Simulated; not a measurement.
# Be8O8, r2SCAN: a self-consistent calculation at fixed positions

Program: an electronic-structure code (development build), plane waves with its own PAW datasets. The cell is a slab in vacuum. It was generated, and needn't be a real material.

## Input

Lengths are in Å, energies in eV and positions fractional. Keys for the starting density, mixing and convergence are left out.

```yaml
crystal:
  lattice:
    - [2.611407, 0.0, 0.0]
    - [-0.124944, 4.301673, 0.0]
    - [0.0, 0.0, 25.69385127]
  atoms:
    - { symbol: Be, position: [0.248425, 0.999645, 0.39432025] }
    - { symbol: Be, position: [0.746079, 0.975459, 0.48292243] }
    - { symbol: Be, position: [0.249813, 0.954745, 0.57631492] }
    - { symbol: Be, position: [0.765607, 0.947231, 0.6669905] }
    - { symbol: Be, position: [0.246894, 0.479281, 0.3316096] }
    - { symbol: Be, position: [0.738043, 0.475453, 0.42238624] }
    - { symbol: Be, position: [0.24456, 0.486715, 0.51177009] }
    - { symbol: Be, position: [0.748722, 0.462216, 0.60504493] }
    - { symbol: O, position: [0.23942, 0.362669, 0.39240713] }
    - { symbol: O, position: [0.755201, 0.346218, 0.48761089] }
    - { symbol: O, position: [0.265247, 0.346107, 0.57599277] }
    - { symbol: O, position: [0.745257, 0.330078, 0.66918155] }
    - { symbol: O, position: [0.2359, 0.878134, 0.33081845] }
    - { symbol: O, position: [0.740147, 0.866664, 0.42169695] }
    - { symbol: O, position: [0.223908, 0.828113, 0.51463228] }
    - { symbol: O, position: [0.751575, 0.835745, 0.60660354] }
kpoints:
  mp_grid: { grid: [7, 4, 1], shift: [0.5, 0.5, 0.0] }
magnetization:
  spin_polarized: false
scf:
  occupations: { method: fermi_dirac }
  lower_state_search: "off"
hamiltonian:
  pseudopotentials: { kind: paw }
  xc: r2scan
efield:
  axis: 3
  dipole_correction: true
basis:
  ecutwfc: 500
```

## Result

- Free energy: -5311.2527 eV per cell, -331.9533 eV per atom (its zero depends on the PAW datasets)
- Energy extrapolated to zero smearing: -5311.2338 eV per cell
- Valence electrons: 64
- k-points at the start of the run: 14
- Spin: not polarised

Electrons near each atom are the smooth valence density's integral over a sphere (radii in Å: Be 1.31, O 0.95). The spheres may overlap, only waves up to 11 Å⁻¹ are summed, and the values aren't ionic charges.

| Atom | Electrons |
|---|---|
| Be 1 | 4.99 |
| Be 2 | 4.56 |
| Be 3 | 4.52 |
| Be 4 | 2.69 |
| Be 5 | 2.44 |
| Be 6 | 4.40 |
| Be 7 | 5.50 |
| Be 8 | 4.79 |
| O 9 | 6.03 |
| O 10 | 6.02 |
| O 11 | 5.99 |
| O 12 | 5.63 |
| O 13 | 5.61 |
| O 14 | 6.01 |
| O 15 | 6.03 |
| O 16 | 6.01 |

Long-wave Fourier components of the smooth valence density, as its integral over the cell times exp(-iG·r), in electrons:

| h k l | d, Å | Re | Im |
|---|---|---|---|
| 0 0 1 | 25.694 | -50.1 | -0.11 |
| 0 0 2 | 12.847 | 19.5 | 0.05 |
| 0 0 3 | 8.565 | 5.11 | 0.20 |
| 0 0 4 | 6.423 | -10.9 | -0.50 |
| 0 0 5 | 5.139 | 3.60 | 0.72 |
| 0 1 0 | 4.302 | 0.56 | -0.50 |
| 0 0 6 | 4.282 | 3.14 | -0.82 |
| 0 1 1 | 4.243 | 5.14 | -3.59 |
| 0 1 -1 | 4.243 | -5.10 | 3.77 |
| 0 1 2 | 4.079 | -5.08 | 3.97 |
| 0 1 -2 | 4.079 | 2.84 | -2.65 |
| 0 1 3 | 3.844 | -0.77 | -0.38 |
| 0 1 -3 | 3.844 | 3.82 | -1.34 |
| 0 0 7 | 3.671 | -3.00 | 0.78 |

This state isn't known to be the ground state.
